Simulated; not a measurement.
# Th2As2, PBEsol with spin-orbit coupling: a self-consistent calculation at fixed positions

Program: an electronic-structure code (development build), plane waves with its own PAW datasets. The cell is strained, with displaced atoms. It was generated, and needn't be a real material.

## Input

Lengths are in Å, energies in eV and positions fractional. Keys for the starting density, mixing and convergence are left out.

```yaml
crystal:
  lattice:
    - [-2.980381, 0.021033, 2.998322]
    - [3.01585, 0.007759, 3.033791]
    - [-0.013275, 6.006451, 0.028792]
  atoms:
    - { symbol: Th, position: [0.979576, 0.025418, 0.007129] }
    - { symbol: Th, position: [0.479849, 0.498655, 0.519738] }
    - { symbol: As, position: [0.995143, 0.965162, 0.566994] }
    - { symbol: As, position: [0.483959, 0.475242, 0.988447] }
kpoints:
  mp_grid: { grid: [4, 4, 3], shift: [0.5, 0.0, 0.5] }
magnetization:
  noncollinear: true
  spin_orbit: true
scf:
  occupations: { method: fermi_dirac }
hamiltonian:
  pseudopotentials: { kind: paw_fr }
  xc: pbesol
basis:
  ecutwfc: 420
```

## Result

- Free energy: -35886.5792 eV per cell, -8971.6448 eV per atom (its zero depends on the PAW datasets)
- Energy extrapolated to zero smearing: -35886.5271 eV per cell
- Valence electrons: 54
- k-points at the start of the run: 24
- Spin: spinor wavefunctions, with every site's spin moment under 0.01 μB

Electrons near each atom are the smooth valence density's integral over a sphere (radii in Å: Th 1.40, As 1.40). The spheres may overlap, only waves up to 11 Å⁻¹ are summed, and the values aren't ionic charges.

| Atom | Electrons |
|---|---|
| Th 1 | 8.58 |
| Th 2 | 8.53 |
| As 3 | 14.38 |
| As 4 | 14.35 |

Long-wave Fourier components of the smooth valence density, as its integral over the cell times exp(-iG·r), in electrons:

| h k l | d, Å | Re | Im |
|---|---|---|---|
| 0 0 1 | 6.006 | 1.21 | 7.20 |
| 0 1 0 | 4.278 | -0.21 | -0.36 |
| 1 0 0 | 4.227 | 0.07 | -0.85 |
| 0 1 1 | 3.490 | -11.8 | -1.90 |
| 0 1 -1 | 3.478 | -10.1 | -7.49 |
| 1 0 1 | 3.473 | -11.2 | 2.75 |
| 1 0 -1 | 3.441 | -11.4 | -3.06 |
| 1 1 0 | 3.016 | 27.3 | 5.47 |
| 0 0 2 | 3.003 | 24.1 | -7.33 |
| 1 -1 0 | 2.998 | 27.4 | -0.93 |
| 1 1 1 | 2.706 | -0.36 | 4.46 |
| 1 -1 1 | 2.687 | 1.59 | 6.31 |
| 1 1 -1 | 2.685 | 1.98 | -4.89 |
| 1 -1 -1 | 2.678 | 0.14 | -3.16 |

This state isn't known to be the ground state.
